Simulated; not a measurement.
# NCa2, r2SCAN: a self-consistent calculation at fixed positions

Program: an electronic-structure code (development build), plane waves with its own PAW datasets. The cell is strained, with displaced atoms. It was generated, and needn't be a real material.

## Input

Lengths are in Å, energies in eV and positions fractional. Keys for the starting density, mixing and convergence are left out.

```yaml
crystal:
  lattice:
    - [3.465379, 0.074597, -0.162249]
    - [-1.668087, 2.942627, 0.1425]
    - [-1.986883, 1.076444, 6.270026]
  atoms:
    - { symbol: "N", position: [0.019383, 0.017781, 0.988315] }
    - { symbol: Ca, position: [0.135777, 0.660455, 0.770478] }
    - { symbol: Ca, position: [0.677631, 0.28035, 0.188962] }
kpoints:
  mp_grid: { grid: [6, 6, 3], shift: [0.0, 0.5, 0.0] }
magnetization:
  spin_polarized: false
scf:
  occupations: { method: gaussian, width: 0.2219 }
  lower_state_search: "off"
hamiltonian:
  pseudopotentials: { kind: paw }
  xc: r2scan
basis:
  ecutwfc: 500
```

## Result

- Free energy: -4030.2180 eV per cell, -1343.4060 eV per atom (its zero depends on the PAW datasets)
- Energy extrapolated to zero smearing: -4030.2047 eV per cell
- Valence electrons: 25
- k-points at the start of the run: 54
- Spin: not polarised

Electrons near each atom are the smooth valence density's integral over a sphere (radii in Å: N 1.02, Ca 1.40). The spheres may overlap, only waves up to 11 Å⁻¹ are summed, and the values aren't ionic charges.

| Atom | Electrons |
|---|---|
| N 1 | 4.89 |
| Ca 2 | 8.73 |
| Ca 3 | 8.74 |

Long-wave Fourier components of the smooth valence density, as the integral over the cell of the density times exp(-iG·r), in electrons:

| h k l | d, Å | Re | Im |
|---|---|---|---|
| 0 0 1 | 6.144 | 9.05 | 0.89 |
| 0 0 2 | 3.072 | -5.95 | -1.97 |
| 1 0 0 | 2.978 | 4.86 | 0.33 |
| 1 0 -1 | 2.946 | -5.75 | -5.26 |
| 1 -1 -1 | 2.938 | 3.46 | -0.36 |
| 0 1 0 | 2.918 | -0.43 | -1.16 |
| 0 1 1 | 2.868 | -6.85 | -3.45 |
| 1 -1 0 | 2.714 | -6.06 | -3.97 |
| 1 -1 -2 | 2.591 | 12.6 | 0.89 |
| 1 0 1 | 2.475 | 10.1 | 5.96 |
| 0 1 -1 | 2.452 | 10.4 | -0.15 |
| 1 0 -2 | 2.421 | -2.58 | -2.54 |
| 0 1 2 | 2.366 | 1.61 | -0.44 |
| 1 -1 1 | 2.189 | -1.01 | -1.78 |

This state isn't known to be the ground state.
